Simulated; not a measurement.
# As2CaZn2, PBE with spin-orbit coupling: a self-consistent calculation at fixed positions

Program: an electronic-structure code (development build), plane waves with its own PAW datasets. The cell is strained, with displaced atoms. It was generated, and needn't be a real material.

## Input

Lengths are in Å, energies in eV and positions fractional. Keys for the starting density, mixing and convergence are left out.

```yaml
crystal:
  lattice:
    - [3.967647, 0.045479, -0.064891]
    - [-1.944438, 3.459478, 0.041668]
    - [-0.109295, 0.017936, 7.075562]
  atoms:
    - { symbol: As, position: [0.319975, 0.666532, 0.258737] }
    - { symbol: As, position: [0.66008, 0.329686, 0.737771] }
    - { symbol: Ca, position: [0.984755, 0.01907, 0.001575] }
    - { symbol: Zn, position: [0.332978, 0.665338, 0.632121] }
    - { symbol: Zn, position: [0.666715, 0.329642, 0.373316] }
kpoints:
  mp_grid: { grid: [5, 5, 3], shift: [0.0, 0.0, 0.0] }
magnetization:
  noncollinear: true
  spin_orbit: true
scf:
  occupations: { method: gaussian, width: 0.1034 }
hamiltonian:
  pseudopotentials: { kind: paw_fr }
  xc: pbe
basis:
  ecutwfc: 420
```

## Result

- Free energy: -18170.5512 eV per cell, -3634.1102 eV per atom (its zero depends on the PAW datasets)
- Energy extrapolated to zero smearing: -18170.5512 eV per cell
- Valence electrons: 64
- k-points at the start of the run: 38
- Spin: spinor wavefunctions, with every site's spin moment under 0.01 μB

Electrons near each atom are the smooth valence density's integral over a sphere (radii in Å: As 1.40, Ca 1.40, Zn 1.40). The spheres may overlap, only waves up to 11 Å⁻¹ are summed, and the values aren't ionic charges.

| Atom | Electrons |
|---|---|
| As 1 | 14.36 |
| As 2 | 14.38 |
| Ca 3 | 8.51 |
| Zn 4 | 11.44 |
| Zn 5 | 11.42 |

Long-wave Fourier components of the smooth valence density, as its integral over the cell times exp(-iG·r), in electrons:

| h k l | d, Å | Re | Im |
|---|---|---|---|
| 0 0 1 | 7.073 | -8.35 | 0.15 |
| 0 0 2 | 3.536 | -16.9 | -0.58 |
| 0 1 0 | 3.482 | -13.6 | -1.03 |
| 1 0 0 | 3.480 | -13.4 | -0.08 |
| 1 -1 0 | 3.412 | -14.6 | 0.88 |
| 1 0 -1 | 3.154 | 19.8 | 1.50 |
| 0 1 1 | 3.131 | 19.5 | -0.32 |
| 0 1 -1 | 3.116 | 5.02 | -0.11 |
| 1 -1 -1 | 3.110 | 5.50 | 0.68 |
| 1 0 1 | 3.092 | 4.99 | -1.06 |
| 1 -1 1 | 3.038 | 18.7 | 2.42 |
| 1 0 -2 | 2.512 | 24.7 | 1.28 |
| 1 -1 -2 | 2.494 | 3.23 | 1.19 |
| 0 1 2 | 2.488 | 24.7 | -0.67 |

This state isn't known to be the ground state.
